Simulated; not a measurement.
# Lu3GeGa2Mn3, r2SCAN: a self-consistent calculation at fixed positions

Program: an electronic-structure code (development build), plane waves with its own PAW datasets. The cell is a known structure type with other elements put in, at an estimated volume. It was generated, and needn't be a real material.

## Input

Lengths are in Å, energies in eV and positions fractional. Keys for the starting density, mixing and convergence are left out.

```yaml
crystal:
  lattice:
    - [3.433588, 5.947147, 0.0]
    - [-3.433588, 5.947147, 0.0]
    - [0.0, 0.0, 4.190805]
  atoms:
    - { symbol: Lu, position: [0.566, 0.434, 0.5] }
    - { symbol: Lu, position: [0.434, 0.0, 0.5] }
    - { symbol: Lu, position: [0.0, 0.566, 0.5] }
    - { symbol: Ge, position: [0.0, 0.0, 0.5] }
    - { symbol: Ga, position: [0.3333, 0.3334, 0.0] }
    - { symbol: Ga, position: [0.6667, 0.6666, 0.0] }
    - { symbol: Mn, position: [0.249, 0.751, 0.0] }
    - { symbol: Mn, position: [0.751, 0.0, 0.0] }
    - { symbol: Mn, position: [0.0, 0.249, 0.0] }
kpoints:
  mp_grid: { grid: [3, 3, 4], shift: [0.0, 0.0, 0.5] }
magnetization:
  spin_polarized: false
scf:
  occupations: { method: gaussian, width: 0.0694 }
  lower_state_search: "off"
hamiltonian:
  pseudopotentials: { kind: paw }
  xc: r2scan
basis:
  ecutwfc: 500
```

## Result

- Free energy: -67825.1647 eV per cell, -7536.1294 eV per atom (its zero depends on the PAW datasets)
- Energy extrapolated to zero smearing: -67825.1414 eV per cell
- Valence electrons: 160
- k-points at the start of the run: 8
- Spin: not polarised

Electrons near each atom are the smooth valence density's integral over a sphere (radii in Å: Lu 1.40, Ge 1.40, Ga 1.40, Mn 1.40). The spheres may overlap, only waves up to 11 Å⁻¹ are summed, and the values aren't ionic charges.

| Atom | Electrons |
|---|---|
| Lu 1 | 22.85 |
| Lu 2 | 22.85 |
| Lu 3 | 22.85 |
| Ge 4 | 12.95 |
| Ga 5 | 12.31 |
| Ga 6 | 12.31 |
| Mn 7 | 14.33 |
| Mn 8 | 14.33 |
| Mn 9 | 14.33 |

Long-wave Fourier components of the smooth valence density, as its integral over the cell times exp(-iG·r), in electrons:

| h k l | d, Å | Re | Im |
|---|---|---|---|
| 0 1 0 | 5.947 | -3.99 | 0.00 |
| 1 0 0 | 5.947 | -3.97 | 0.00 |
| 1 1 0 | 5.947 | -3.97 | 0.00 |
| 0 0 1 | 4.191 | -13.5 | 0.00 |
| 1 2 0 | 3.434 | -2.50 | -6.13 |
| 1 -1 0 | 3.434 | -2.50 | -6.13 |
| 2 1 0 | 3.434 | -2.50 | 6.13 |
| 0 1 1 | 3.426 | 6.44 | 0.00 |
| 0 1 -1 | 3.426 | 6.44 | 0.00 |
| 1 0 1 | 3.426 | 6.45 | 0.00 |
| 1 0 -1 | 3.426 | 6.45 | 0.00 |
| 1 1 1 | 3.426 | 6.45 | 0.00 |
| 1 1 -1 | 3.426 | 6.45 | 0.00 |
| 0 2 0 | 2.974 | 30.4 | 0.00 |

This state isn't known to be the ground state.
